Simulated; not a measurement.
# F6SnCu, PBE: a self-consistent calculation at fixed positions

Program: an electronic-structure code (development build), plane waves with its own PAW datasets. The cell matches entry 8103869 of the Crystallography Open Database, at 0.997 times its volume per atom.

## Input

Lengths are in Å, energies in eV and positions fractional. Keys for the starting density, mixing and convergence are left out.

```yaml
crystal:
  lattice:
    - [3.004193, 1.504559, 4.264667]
    - [-2.261908, 4.570608, 0.0]
    - [-2.493067, 1.504559, 4.264667]
  atoms:
    - { symbol: F, position: [0.748, 0.247, 0.123] }
    - { symbol: F, position: [0.252, 0.753, 0.877] }
    - { symbol: F, position: [0.737, 0.61, 0.529] }
    - { symbol: F, position: [0.263, 0.39, 0.471] }
    - { symbol: Sn, position: [0.5, 0.5, 0.0] }
    - { symbol: Cu, position: [0.0, 0.0, 0.0] }
    - { symbol: F, position: [0.25, 0.133, 0.114] }
    - { symbol: F, position: [0.75, 0.867, 0.886] }
kpoints:
  mp_grid: { grid: [4, 4, 5], shift: [0.5, 0.0, 0.0] }
magnetization:
  spin_polarized: false
scf:
  occupations: { method: fermi_dirac }
  lower_state_search: "off"
hamiltonian:
  pseudopotentials: { kind: paw }
  xc: pbe
basis:
  ecutwfc: 420
```

## Result

- Free energy: -17499.2233 eV per cell, -2187.4029 eV per atom (its zero depends on the PAW datasets)
- Energy extrapolated to zero smearing: -17499.1358 eV per cell
- Valence electrons: 75
- k-points at the start of the run: 40
- Spin: not polarised

Electrons near each atom are the smooth valence density's integral over a sphere (radii in Å: F 0.96, Sn 1.40, Cu 1.40). The spheres may overlap, only waves up to 11 Å⁻¹ are summed, and the values aren't ionic charges.

| Atom | Electrons |
|---|---|
| F 1 | 6.74 |
| F 2 | 6.74 |
| F 3 | 6.75 |
| F 4 | 6.75 |
| Sn 5 | 13.04 |
| Cu 6 | 18.73 |
| F 7 | 6.75 |
| F 8 | 6.75 |

Long-wave Fourier components of the smooth valence density, as its integral over the cell times exp(-iG·r), in electrons:

| h k l | d, Å | Re | Im |
|---|---|---|---|
| 1 0 0 | 4.625 | 4.87 | 0.00 |
| 0 1 0 | 4.310 | 5.09 | 0.00 |
| 1 0 1 | 4.265 | 5.29 | 0.00 |
| 0 1 1 | 4.207 | 5.90 | 0.00 |
| 0 0 1 | 3.870 | 31.0 | 0.00 |
| 1 1 1 | 3.711 | 30.1 | 0.00 |
| 1 -1 0 | 3.709 | 30.0 | 0.00 |
| 1 1 0 | 2.790 | 18.1 | 0.00 |
| 1 -1 -1 | 2.732 | 15.6 | 0.00 |
| 2 0 1 | 2.704 | 16.0 | 0.00 |
| 1 -1 1 | 2.626 | 9.11 | 0.00 |
| 1 1 2 | 2.579 | 5.12 | 0.00 |
| 0 2 1 | 2.549 | 5.73 | 0.00 |
| 1 0 -1 | 2.411 | 8.30 | 0.00 |

This state isn't known to be the ground state.
